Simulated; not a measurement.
# PbTiO3, CAM-B3LYP: a self-consistent calculation at fixed positions

Program: an electronic-structure code (development build), plane waves with its own PAW datasets. The cell matches entry 9011190 of the Crystallography Open Database, at 1.050 times its volume per atom.

## Input

Lengths are in Å, energies in eV and positions fractional. Keys for the starting density, mixing and convergence are left out.

```yaml
crystal:
  lattice:
    - [3.95878605, 0.0, 0.0]
    - [0.0, 3.95878605, 0.0]
    - [0.0, 0.0, 4.23930594]
  atoms:
    - { symbol: Pb, position: [0.0, 0.0, 0.0] }
    - { symbol: Ti, position: [0.5, 0.5, 0.54], spin: 1.0 }
    - { symbol: O, position: [0.5, 0.5, 0.118] }
    - { symbol: O, position: [0.5, 0.0, 0.621] }
    - { symbol: O, position: [0.0, 0.5, 0.621] }
kpoints:
  mp_grid: { grid: [3, 3, 3], shift: [0, 0, 0] }
magnetization:
  spin_polarized: true
scf:
  occupations: { method: gaussian, width: 0.0217 }
hamiltonian:
  pseudopotentials: { kind: paw }
  xc: cam_b3lyp
basis:
  ecutwfc: 420
```

## Result

The hybrid ran on the mesh above. Its free energy and density were then corrected to a 5×5×4 mesh, by adding the change that a BLYP run showed between the two meshes.

- Free energy: -16157.3036 eV per cell, -3231.4607 eV per atom (its zero depends on the PAW datasets)
- Valence electrons: 44
- k-points at the start of the run: 6
- Spin: collinear, with every site's spin moment under 0.01 μB

Electrons near each atom are the smooth valence density's integral over a sphere (radii in Å: Pb 1.40, Ti 1.40, O 0.95). The spheres may overlap, only waves up to 11 Å⁻¹ are summed, and the values aren't ionic charges.

| Atom | Electrons |
|---|---|
| Pb 1 | 11.77 |
| Ti 2 | 11.67 |
| O 3 | 5.72 |
| O 4 | 5.74 |
| O 5 | 5.74 |

Long-wave Fourier components of the smooth valence density, as its integral over the cell times exp(-iG·r), in electrons:

| h k l | d, Å | Re | Im |
|---|---|---|---|
| 0 0 1 | 4.239 | -2.56 | 5.84 |
| 0 1 0 | 3.959 | -4.30 | 0.00 |
| 1 0 0 | 3.959 | -4.30 | 0.00 |
| 0 1 1 | 2.893 | 10.6 | 1.28 |
| 0 1 -1 | 2.893 | 10.6 | -1.28 |
| 1 0 1 | 2.893 | 10.6 | 1.28 |
| 1 0 -1 | 2.893 | 10.6 | -1.28 |
| 1 1 0 | 2.799 | 9.23 | 0.00 |
| 1 -1 0 | 2.799 | 9.23 | 0.00 |
| 1 1 1 | 2.336 | 8.12 | -6.26 |
| 1 1 -1 | 2.336 | 8.12 | 6.26 |
| 1 -1 1 | 2.336 | 8.12 | -6.26 |
| 1 -1 -1 | 2.336 | 8.12 | 6.26 |
| 0 0 2 | 2.120 | 9.77 | -12.4 |

This state isn't known to be the ground state. A hybrid can settle in a wrong state on a partly filled d or f shell, so these values are doubtful.
